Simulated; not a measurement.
# Eu2Cr2O8, r2SCAN: a self-consistent calculation at fixed positions

Program: an electronic-structure code (development build), plane waves with its own PAW datasets. The cell matches entry 1008135 of the Crystallography Open Database, at 1.001 times its volume per atom.

## Input

Lengths are in Å, energies in eV and positions fractional. Keys for the starting density, mixing and convergence are left out.

```yaml
crystal:
  lattice:
    - [-3.612554, 3.612554, 3.165924]
    - [3.612554, -3.612554, 3.165924]
    - [3.612554, 3.612554, -3.165924]
  atoms:
    - { symbol: Eu, position: [0.0, 0.0, 0.0] }
    - { symbol: Eu, position: [0.75, 0.25, 0.5] }
    - { symbol: Cr, position: [0.5, 0.5, 0.0] }
    - { symbol: Cr, position: [0.25, 0.75, 0.5] }
    - { symbol: O, position: [0.514, 0.332, 0.182] }
    - { symbol: O, position: [0.082, 0.4, 0.318] }
    - { symbol: O, position: [0.15, 0.332, 0.818] }
    - { symbol: O, position: [0.082, 0.764, 0.682] }
    - { symbol: O, position: [0.236, 0.918, 0.318] }
    - { symbol: O, position: [0.668, 0.486, 0.818] }
    - { symbol: O, position: [0.6, 0.918, 0.682] }
    - { symbol: O, position: [0.668, 0.85, 0.182] }
kpoints:
  mp_grid: { grid: [4, 4, 4], shift: [0.0, 0.0, 0.0] }
magnetization:
  spin_polarized: false
scf:
  occupations: { method: fermi_dirac }
  lower_state_search: standard
hamiltonian:
  pseudopotentials: { kind: paw }
  xc: r2scan
basis:
  ecutwfc: 500
```

## Result

- Free energy: -28871.3966 eV per cell, -2405.9497 eV per atom (its zero depends on the PAW datasets)
- Energy extrapolated to zero smearing: -28871.2090 eV per cell
- Valence electrons: 110
- k-points at the start of the run: 36 (the crystal's symmetry wasn't imposed)
- Spin: not polarised

Electrons near each atom are the smooth valence density's integral over a sphere (radii in Å: Eu 1.40, Cr 1.40, O 0.95). The spheres may overlap, only waves up to 11 Å⁻¹ are summed, and the values aren't ionic charges.

| Atom | Electrons |
|---|---|
| Eu 1 | 14.69 |
| Eu 2 | 14.69 |
| Cr 3 | 16.18 |
| Cr 4 | 16.18 |
| O 5 | 5.75 |
| O 6 | 5.75 |
| O 7 | 5.74 |
| O 8 | 5.74 |
| O 9 | 5.75 |
| O 10 | 5.74 |
| O 11 | 5.74 |
| O 12 | 5.75 |

Long-wave Fourier components of the smooth valence density, as its integral over the cell times exp(-iG·r), in electrons:

| h k l | d, Å | Re | Im |
|---|---|---|---|
| 0 1 0 | 4.762 | -0.54 | 0.54 |
| 0 1 -1 | 4.762 | -0.54 | -0.54 |
| 1 0 0 | 4.762 | -0.54 | -0.54 |
| 1 0 -1 | 4.762 | -0.54 | 0.54 |
| 1 -1 1 | 3.613 | 49.1 | 0.00 |
| 1 -1 -1 | 3.613 | 49.1 | 0.00 |
| 0 1 1 | 2.878 | -6.79 | -6.79 |
| 0 1 -2 | 2.878 | -6.79 | 6.79 |
| 1 0 1 | 2.878 | -6.80 | 6.80 |
| 1 0 -2 | 2.878 | -6.80 | -6.80 |
| 1 -2 0 | 2.878 | -6.79 | 6.79 |
| 1 -2 1 | 2.878 | -6.79 | -6.79 |
| 2 -1 0 | 2.878 | -6.79 | 6.79 |
| 2 -1 -1 | 2.878 | -6.79 | -6.79 |

This state isn't known to be the ground state.
